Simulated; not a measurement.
# Ce2H2Ge2Co2, PBE +U: a self-consistent calculation at fixed positions

Program: an electronic-structure code (development build), plane waves with its own PAW datasets. The cell is strained, with displaced atoms. It was generated, and needn't be a real material.

## Input

Lengths are in Å, energies in eV and positions fractional. Keys for the starting density, mixing and convergence are left out.

```yaml
crystal:
  lattice:
    - [4.075342, -0.045682, 0.035253]
    - [-0.045682, 4.14482, 0.025181]
    - [0.067495, 0.048212, 8.148252]
  atoms:
    - { symbol: Ce, position: [0.235281, 0.236528, 0.675373], spin: 1.0 }
    - { symbol: Ce, position: [0.796959, 0.729749, 0.370288], spin: 1.0 }
    - { symbol: H, position: [0.258356, 0.704147, 0.523562], spin: 0.0 }
    - { symbol: H, position: [0.699022, 0.222124, 0.503601], spin: 0.0 }
    - { symbol: Ge, position: [0.242709, 0.194548, 0.158574], spin: 0.0 }
    - { symbol: Ge, position: [0.716025, 0.718834, 0.822565], spin: 0.0 }
    - { symbol: Co, position: [0.74803, 0.199292, 0.995142], spin: 3.0 }
    - { symbol: Co, position: [0.246623, 0.845976, 0.006752], spin: 3.0 }
kpoints:
  mp_grid: { grid: [5, 4, 3], shift: [0.5, 0.0, 0.5] }
magnetization:
  spin_polarized: true
scf:
  occupations: { method: fermi_dirac }
hamiltonian:
  pseudopotentials: { kind: paw }
  xc: pbe
  hubbard:
    projectors: all-electron-ortho-atomic
    sites:
      - { species: Ce, l: f, u_eff: 4.86 }
      - { species: Co, l: d, u_eff: 2.76 }
basis:
  ecutwfc: 420
```

## Result

- Free energy: -32022.4686 eV per cell, -4002.8086 eV per atom (its zero depends on the PAW datasets)
- Energy extrapolated to zero smearing: -32022.4178 eV per cell
- Valence electrons: 88
- k-points at the start of the run: 31
- Spin: collinear
- Total spin moment of the cell: about 5.3 μB

Electrons near each atom are the smooth valence density's integral over a sphere (radii in Å: Ce 1.40, H 0.66, Ge 1.40, Co 1.39). The spheres may overlap, only waves up to 11 Å⁻¹ are summed, and the values aren't ionic charges. The spin moments are the program's own, from other spheres that don't overlap.

| Atom | Electrons | Spin moment, μB |
|---|---|---|
| Ce 1 | 9.35 | 0.92 |
| Ce 2 | 9.24 | 0.93 |
| H 3 | 0.68 | 0.00 |
| H 4 | 0.67 | 0.00 |
| Ge 5 | 13.64 | -0.02 |
| Ge 6 | 13.07 | -0.06 |
| Co 7 | 16.65 | 1.72 |
| Co 8 | 17.08 | 1.39 |

Long-wave Fourier components of the smooth valence density, as its integral over the cell times exp(-iG·r), in electrons:

| h k l | d, Å | Re | Im |
|---|---|---|---|
| 0 0 1 | 8.147 | 31.8 | 2.48 |
| 0 1 0 | 4.144 | 14.0 | -1.41 |
| 1 0 0 | 4.074 | 0.56 | -0.59 |
| 0 0 2 | 4.074 | 14.1 | -0.70 |
| 0 1 1 | 3.712 | 6.39 | -8.16 |
| 0 1 -1 | 3.675 | 21.0 | 0.24 |
| 1 0 1 | 3.669 | -11.5 | -5.76 |
| 1 0 -1 | 3.619 | 8.04 | 0.85 |
| 1 -1 0 | 2.938 | 3.74 | -7.94 |
| 0 1 2 | 2.923 | -11.0 | -7.00 |
| 1 0 2 | 2.906 | -25.0 | -0.59 |
| 0 1 -2 | 2.887 | 31.7 | 4.18 |
| 1 1 0 | 2.873 | -2.42 | -9.71 |
| 1 0 -2 | 2.856 | 25.7 | 1.57 |

This state isn't known to be the ground state. An open f shell has many self-consistent states, and a run often ends in a higher one.
